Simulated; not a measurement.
# Rb2In4S8, a composed functional: a self-consistent calculation at fixed positions

Program: an electronic-structure code (development build), plane waves with its own PAW datasets. The cell is a known structure type with other elements put in, at an estimated volume. It was generated, and needn't be a real material.

## Input

Lengths are in Å, energies in eV and positions fractional. Keys for the starting density, mixing and convergence are left out.

```yaml
crystal:
  lattice:
    - [0.0, 5.689486, 5.689486]
    - [5.689486, 0.0, 5.689486]
    - [5.689486, 5.689486, 0.0]
  atoms:
    - { symbol: Rb, position: [0.0, 0.0, 0.0] }
    - { symbol: Rb, position: [0.25, 0.25, 0.25] }
    - { symbol: In, position: [0.625, 0.625, 0.625] }
    - { symbol: In, position: [0.125, 0.625, 0.625] }
    - { symbol: In, position: [0.625, 0.625, 0.125] }
    - { symbol: In, position: [0.625, 0.125, 0.625] }
    - { symbol: S, position: [0.386, 0.386, 0.386] }
    - { symbol: S, position: [0.408, 0.864, 0.864] }
    - { symbol: S, position: [0.386, 0.386, 0.842] }
    - { symbol: S, position: [0.864, 0.408, 0.864] }
    - { symbol: S, position: [0.842, 0.386, 0.386] }
    - { symbol: S, position: [0.864, 0.864, 0.864] }
    - { symbol: S, position: [0.386, 0.842, 0.386] }
    - { symbol: S, position: [0.864, 0.864, 0.408] }
kpoints:
  mp_grid: { grid: [3, 3, 3], shift: [0.0, 0.0, 0.0] }
magnetization:
  spin_polarized: false
scf:
  occupations: { method: fermi_dirac }
  lower_state_search: "off"
hamiltonian:
  pseudopotentials: { kind: paw }
  xc:
    exchange: { pbe: { weight: 1.0, kappa: 0.523, mu: 0.2539 } }
    correlation: lyp
basis:
  ecutwfc: 420
```

## Result

- Free energy: -36251.7762 eV per cell, -2589.4126 eV per atom (its zero depends on the PAW datasets)
- Energy extrapolated to zero smearing: -36251.5462 eV per cell
- Valence electrons: 118
- k-points at the start of the run: 4
- Spin: not polarised

Electrons near each atom are the smooth valence density's integral over a sphere (radii in Å: Rb 1.40, In 1.40, S 1.32). The spheres may overlap, only waves up to 11 Å⁻¹ are summed, and the values aren't ionic charges.

| Atom | Electrons |
|---|---|
| Rb 1 | 7.66 |
| Rb 2 | 7.66 |
| In 3 | 11.30 |
| In 4 | 11.30 |
| In 5 | 11.30 |
| In 6 | 11.30 |
| S 7 | 5.25 |
| S 8 | 5.25 |
| S 9 | 5.25 |
| S 10 | 5.25 |
| S 11 | 5.25 |
| S 12 | 5.25 |
| S 13 | 5.25 |
| S 14 | 5.25 |

Long-wave Fourier components of the smooth valence density, as its integral over the cell times exp(-iG·r), in electrons:

| h k l | d, Å | Re | Im |
|---|---|---|---|
| 1 1 1 | 6.570 | -11.5 | -11.5 |
| 0 1 0 | 6.570 | -11.5 | 11.5 |
| 1 0 0 | 6.570 | -11.5 | 11.5 |
| 0 0 1 | 6.570 | -11.5 | 11.5 |
| 0 1 -1 | 4.023 | 11.9 | 0.00 |
| 1 0 -1 | 4.023 | 11.9 | 0.00 |
| 1 1 2 | 4.023 | 11.9 | 0.00 |
| 1 2 1 | 4.023 | 11.9 | 0.00 |
| 1 -1 0 | 4.023 | 11.9 | 0.00 |
| 2 1 1 | 4.023 | 11.9 | 0.00 |
| 0 2 1 | 3.431 | 16.0 | 16.0 |
| 1 2 2 | 3.431 | 16.0 | -16.0 |
| 2 0 1 | 3.431 | 16.0 | 16.0 |
| 2 1 2 | 3.431 | 16.0 | -16.0 |

This state isn't known to be the ground state.
